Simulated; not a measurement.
# Bi6In10, r2SCAN: a self-consistent calculation at fixed positions

Program: an electronic-structure code (development build), plane waves with its own PAW datasets. The cell matches entry 1527696 of the Crystallography Open Database, at 1.028 times its volume per atom.

## Input

Lengths are in Å, energies in eV and positions fractional. Keys for the starting density, mixing and convergence are left out.

```yaml
crystal:
  lattice:
    - [-4.2808365, 4.2808365, 6.3526322]
    - [4.2808365, -4.2808365, 6.3526322]
    - [4.2808365, 4.2808365, -6.3526322]
  atoms:
    - { symbol: Bi, position: [0.8448, 0.3448, 0.1896] }
    - { symbol: Bi, position: [0.3448, 0.1552, 0.5] }
    - { symbol: Bi, position: [0.1552, 0.6552, 0.8104] }
    - { symbol: Bi, position: [0.6552, 0.8448, 0.5] }
    - { symbol: In, position: [0.8103, 0.3103, 0.7906] }
    - { symbol: In, position: [0.3103, 0.5197, 0.5] }
    - { symbol: In, position: [0.5197, 0.0197, 0.2094] }
    - { symbol: In, position: [0.0197, 0.8103, 0.5] }
    - { symbol: In, position: [0.6897, 0.4803, 0.5] }
    - { symbol: In, position: [0.1897, 0.6897, 0.2094] }
    - { symbol: In, position: [0.9803, 0.1897, 0.5] }
    - { symbol: In, position: [0.4803, 0.9803, 0.7906] }
    - { symbol: In, position: [0.0, 0.0, 0.0] }
    - { symbol: In, position: [0.5, 0.5, 0.0] }
    - { symbol: Bi, position: [0.25, 0.25, 0.0] }
    - { symbol: Bi, position: [0.75, 0.75, 0.0] }
kpoints:
  mp_grid: { grid: [3, 3, 3], shift: [0.5, 0.5, 0.5] }
magnetization:
  spin_polarized: false
scf:
  occupations: { method: fermi_dirac }
  lower_state_search: "off"
hamiltonian:
  pseudopotentials: { kind: paw }
  xc: r2scan
basis:
  ecutwfc: 500
```

## Result

- Free energy: -130584.0900 eV per cell, -8161.5056 eV per atom (its zero depends on the PAW datasets)
- Energy extrapolated to zero smearing: -130583.9398 eV per cell
- Valence electrons: 220
- k-points at the start of the run: 6
- Spin: not polarised

Electrons near each atom are the smooth valence density's integral over a sphere (radii in Å: Bi 1.40, In 1.40). The spheres may overlap, only waves up to 11 Å⁻¹ are summed, and the values aren't ionic charges.

| Atom | Electrons |
|---|---|
| Bi 1 | 12.85 |
| Bi 2 | 12.85 |
| Bi 3 | 12.85 |
| Bi 4 | 12.85 |
| In 5 | 11.33 |
| In 6 | 11.33 |
| In 7 | 11.33 |
| In 8 | 11.33 |
| In 9 | 11.33 |
| In 10 | 11.33 |
| In 11 | 11.33 |
| In 12 | 11.33 |
| In 13 | 11.34 |
| In 14 | 11.34 |
| Bi 15 | 12.78 |
| Bi 16 | 12.78 |

Long-wave Fourier components of the smooth valence density, as its integral over the cell times exp(-iG·r), in electrons:

| h k l | d, Å | Re | Im |
|---|---|---|---|
| 1 1 -1 | 6.353 | 4.69 | 0.00 |
| 0 0 1 | 6.054 | -1.73 | 0.00 |
| 1 -1 0 | 6.054 | -1.73 | 0.00 |
| 0 2 -1 | 4.383 | -1.62 | 0.00 |
| 1 1 0 | 4.383 | -1.62 | 0.00 |
| 1 1 -2 | 4.383 | -1.62 | 0.00 |
| 2 0 -1 | 4.383 | -1.62 | 0.00 |
| 1 -1 1 | 4.281 | 5.28 | 0.00 |
| 1 -1 -1 | 4.281 | 5.28 | 0.00 |
| 0 1 1 | 3.666 | -2.00 | 0.00 |
| 0 1 -2 | 3.666 | 2.00 | 0.00 |
| 1 0 1 | 3.666 | 2.00 | 0.00 |
| 1 0 -2 | 3.666 | -2.00 | 0.00 |
| 1 -2 0 | 3.666 | 2.00 | 0.00 |

This state isn't known to be the ground state.
